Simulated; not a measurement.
# CuSr2O6Co, a composed functional: a self-consistent calculation at fixed positions

Program: an electronic-structure code (development build), plane waves with its own PAW datasets. The cell is a known structure type with other elements put in, then strained and with its atoms displaced. It was generated, and needn't be a real material.

## Input

Lengths are in Å, energies in eV and positions fractional. Keys for the starting density, mixing and convergence are left out.

```yaml
crystal:
  lattice:
    - [-0.024878, 3.881158, 3.888615]
    - [3.923628, -0.012951, 3.876688]
    - [3.929487, 3.87509, -0.01881]
  atoms:
    - { symbol: Cu, position: [0.995978, 0.004791, 0.990763] }
    - { symbol: Sr, position: [0.29115, 0.247384, 0.221012] }
    - { symbol: Sr, position: [0.785906, 0.768488, 0.716975] }
    - { symbol: O, position: [0.70234, 0.294103, 0.26948] }
    - { symbol: O, position: [0.175963, 0.74558, 0.302455] }
    - { symbol: O, position: [0.27654, 0.711007, 0.809774] }
    - { symbol: O, position: [0.719278, 0.241687, 0.827017] }
    - { symbol: O, position: [0.256702, 0.285905, 0.723243] }
    - { symbol: O, position: [0.725003, 0.708188, 0.279655] }
    - { symbol: Co, position: [0.561327, 0.500734, 0.45997] }
kpoints:
  mp_grid: { grid: [2, 2, 2], shift: [0, 0, 0] }
magnetization:
  spin_polarized: false
scf:
  occupations: { method: fermi_dirac }
hamiltonian:
  pseudopotentials: { kind: paw }
  xc:
    exchange: hjs_pbesol
    correlation: pbesol
    exx: { coeff: 0.154, omega: 0.209 }
basis:
  ecutwfc: 420
```

## Result

The hybrid ran on the mesh above. Its free energy and density were then corrected to a 4×4×4 mesh, by adding the change that a PBEsol run showed between the two meshes.

- Free energy: -22064.3612 eV per cell, -2206.4361 eV per atom (its zero depends on the PAW datasets)
- Valence electrons: 92
- k-points at the start of the run: 8
- Spin: not polarised

Electrons near each atom are the smooth valence density's integral over a sphere (radii in Å: Cu 1.40, Sr 1.40, O 0.95, Co 1.39). The spheres may overlap, only waves up to 11 Å⁻¹ are summed, and the values aren't ionic charges.

| Atom | Electrons |
|---|---|
| Cu 1 | 19.47 |
| Sr 2 | 8.12 |
| Sr 3 | 8.12 |
| O 4 | 5.79 |
| O 5 | 5.57 |
| O 6 | 5.55 |
| O 7 | 5.67 |
| O 8 | 5.54 |
| O 9 | 6.02 |
| Co 10 | 19.45 |

Long-wave Fourier components of the smooth valence density, as its integral over the cell times exp(-iG·r), in electrons:

| h k l | d, Å | Re | Im |
|---|---|---|---|
| 1 0 0 | 4.525 | 0.77 | 5.95 |
| 0 0 1 | 4.516 | 2.54 | -3.17 |
| 0 1 0 | 4.507 | -2.28 | -0.53 |
| 1 1 1 | 4.487 | 3.13 | 2.40 |
| 0 1 1 | 3.939 | 27.1 | 1.15 |
| 1 1 0 | 3.892 | 27.1 | 1.65 |
| 1 0 1 | 3.885 | 26.8 | -0.41 |
| 1 0 -1 | 2.779 | 21.1 | -8.63 |
| 1 -1 0 | 2.773 | 26.0 | -7.97 |
| 1 1 2 | 2.759 | 27.4 | 11.3 |
| 1 2 1 | 2.758 | 26.1 | -1.43 |
| 0 1 -1 | 2.752 | 25.6 | -8.31 |
| 2 1 1 | 2.747 | 24.0 | -12.0 |
| 1 -1 -1 | 2.377 | 7.23 | 7.57 |

This state isn't known to be the ground state.
